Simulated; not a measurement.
# Se4Au2Cl2, a composed functional: a self-consistent calculation at fixed positions

Program: an electronic-structure code (development build), plane waves with its own PAW datasets. The cell is a known structure type with other elements put in, then strained and with its atoms displaced. It was generated, and needn't be a real material.

## Input

Lengths are in Å, energies in eV and positions fractional. Keys for the starting density, mixing and convergence are left out.

```yaml
crystal:
  lattice:
    - [3.965687, -0.009194, 0.027514]
    - [1.996414, -5.86678, -0.025736]
    - [-0.060045, -0.058393, -8.461997]
  atoms:
    - { symbol: Se, position: [0.606554, 0.784332, 0.94753] }
    - { symbol: Se, position: [0.394318, 0.211737, 0.451381] }
    - { symbol: Se, position: [0.391992, 0.22263, 0.050218] }
    - { symbol: Se, position: [0.597869, 0.776699, 0.562032] }
    - { symbol: Au, position: [0.086099, 0.828945, 0.750012] }
    - { symbol: Au, position: [0.912176, 0.173118, 0.248523] }
    - { symbol: Cl, position: [0.837425, 0.318186, 0.743384] }
    - { symbol: Cl, position: [0.152372, 0.685603, 0.248463] }
kpoints:
  mp_grid: { grid: [5, 3, 2], shift: [0.0, 0.5, 0.5] }
magnetization:
  spin_polarized: false
scf:
  occupations: { method: fermi_dirac, width: 0.1031 }
  lower_state_search: "off"
hamiltonian:
  pseudopotentials: { kind: paw }
  xc: { exchange: { b88: 0.83, rpbe: 0.17 }, correlation: pbe }
basis:
  ecutwfc: 420
```

## Result

- Free energy: -50456.4927 eV per cell, -6307.0616 eV per atom (its zero depends on the PAW datasets)
- Energy extrapolated to zero smearing: -50456.4834 eV per cell
- Valence electrons: 116
- k-points at the start of the run: 15
- Spin: not polarised

Electrons near each atom are the smooth valence density's integral over a sphere (radii in Å: Se 1.40, Au 1.40, Cl 1.28). The spheres may overlap, only waves up to 11 Å⁻¹ are summed, and the values aren't ionic charges.

| Atom | Electrons |
|---|---|
| Se 1 | 14.73 |
| Se 2 | 14.71 |
| Se 3 | 14.71 |
| Se 4 | 14.77 |
| Au 5 | 17.83 |
| Au 6 | 17.77 |
| Cl 7 | 6.10 |
| Cl 8 | 6.10 |

Long-wave Fourier components of the smooth valence density, as its integral over the cell times exp(-iG·r), in electrons:

| h k l | d, Å | Re | Im |
|---|---|---|---|
| 0 0 1 | 8.461 | 0.23 | 1.37 |
| 0 1 0 | 5.862 | 21.9 | 0.04 |
| 0 1 1 | 4.849 | -34.8 | 0.33 |
| 0 1 -1 | 4.788 | 34.5 | -0.01 |
| 0 0 2 | 4.230 | 0.69 | -2.14 |
| 1 1 0 | 3.762 | -8.21 | -0.71 |
| 1 0 0 | 3.751 | -10.1 | -0.28 |
| 0 1 2 | 3.453 | -1.19 | -0.73 |
| 1 0 -1 | 3.452 | 3.03 | 1.55 |
| 1 1 -1 | 3.449 | -4.24 | 1.64 |
| 1 1 1 | 3.426 | 3.24 | 0.79 |
| 0 1 -2 | 3.408 | -1.91 | -1.98 |
| 1 0 1 | 3.407 | -2.33 | -0.75 |
| 0 2 0 | 2.931 | -56.5 | -0.28 |

This state isn't known to be the ground state.
